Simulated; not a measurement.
# SnTiO3, HSE06: a self-consistent calculation at fixed positions

Program: an electronic-structure code (development build), plane waves with its own PAW datasets. The cell is a known structure type with other elements put in, then strained and with its atoms displaced. It was generated, and needn't be a real material.

## Input

Lengths are in Å, energies in eV and positions fractional. Keys for the starting density, mixing and convergence are left out.

```yaml
crystal:
  lattice:
    - [3.782018, -0.03689, -0.018707]
    - [-0.03689, 3.925126, 0.060856]
    - [-0.01991, 0.064769, 4.039835]
  atoms:
    - { symbol: Sn, position: [0.993253, 0.971886, 0.000467] }
    - { symbol: Ti, position: [0.522599, 0.464153, 0.536555], spin: 1.0 }
    - { symbol: O, position: [0.514701, 0.518438, 0.116757] }
    - { symbol: O, position: [0.471276, 0.994363, 0.623745] }
    - { symbol: O, position: [0.019696, 0.506465, 0.588677] }
kpoints:
  mp_grid: { grid: [3, 3, 3], shift: [0, 0, 0] }
magnetization:
  spin_polarized: true
scf:
  occupations: { method: fermi_dirac }
hamiltonian:
  pseudopotentials: { kind: paw }
  xc: hse06
basis:
  ecutwfc: 420
```

## Result

The hybrid ran on the mesh above. Its free energy and density were then corrected to a 5×5×5 mesh, by adding the change that a PBE run showed between the two meshes.

- Free energy: -10232.4437 eV per cell, -2046.4887 eV per atom (its zero depends on the PAW datasets)
- Valence electrons: 44
- k-points at the start of the run: 14
- Spin: collinear, with every site's spin moment under 0.01 μB

Electrons near each atom are the smooth valence density's integral over a sphere (radii in Å: Sn 1.40, Ti 1.40, O 0.95). The spheres may overlap, only waves up to 11 Å⁻¹ are summed, and the values aren't ionic charges.

| Atom | Electrons |
|---|---|
| Sn 1 | 11.96 |
| Ti 2 | 12.45 |
| O 3 | 5.80 |
| O 4 | 5.76 |
| O 5 | 5.79 |

Long-wave Fourier components of the smooth valence density, as the integral over the cell of the density times exp(-iG·r), in electrons:

| h k l | d, Å | Re | Im |
|---|---|---|---|
| 0 0 1 | 4.038 | -2.77 | 4.75 |
| 0 1 0 | 3.923 | -3.77 | 0.76 |
| 1 0 0 | 3.781 | -3.68 | 0.51 |
| 0 1 1 | 2.859 | 12.1 | 5.05 |
| 1 0 -1 | 2.773 | 9.35 | 0.10 |
| 0 1 -1 | 2.771 | 10.7 | 0.82 |
| 1 -1 0 | 2.749 | 9.41 | -3.55 |
| 1 0 1 | 2.747 | 11.0 | 1.28 |
| 1 1 0 | 2.697 | 9.55 | 1.05 |
| 1 -1 -1 | 2.303 | 8.71 | 7.13 |
| 1 1 1 | 2.258 | 8.29 | -5.10 |
| 1 -1 1 | 2.242 | 9.87 | -4.31 |
| 1 1 -1 | 2.228 | 8.92 | 5.75 |
| 0 0 2 | 2.019 | 11.3 | -11.2 |

This state isn't known to be the ground state. A hybrid can settle in a wrong state on a partly filled d or f shell, so these values are doubtful.
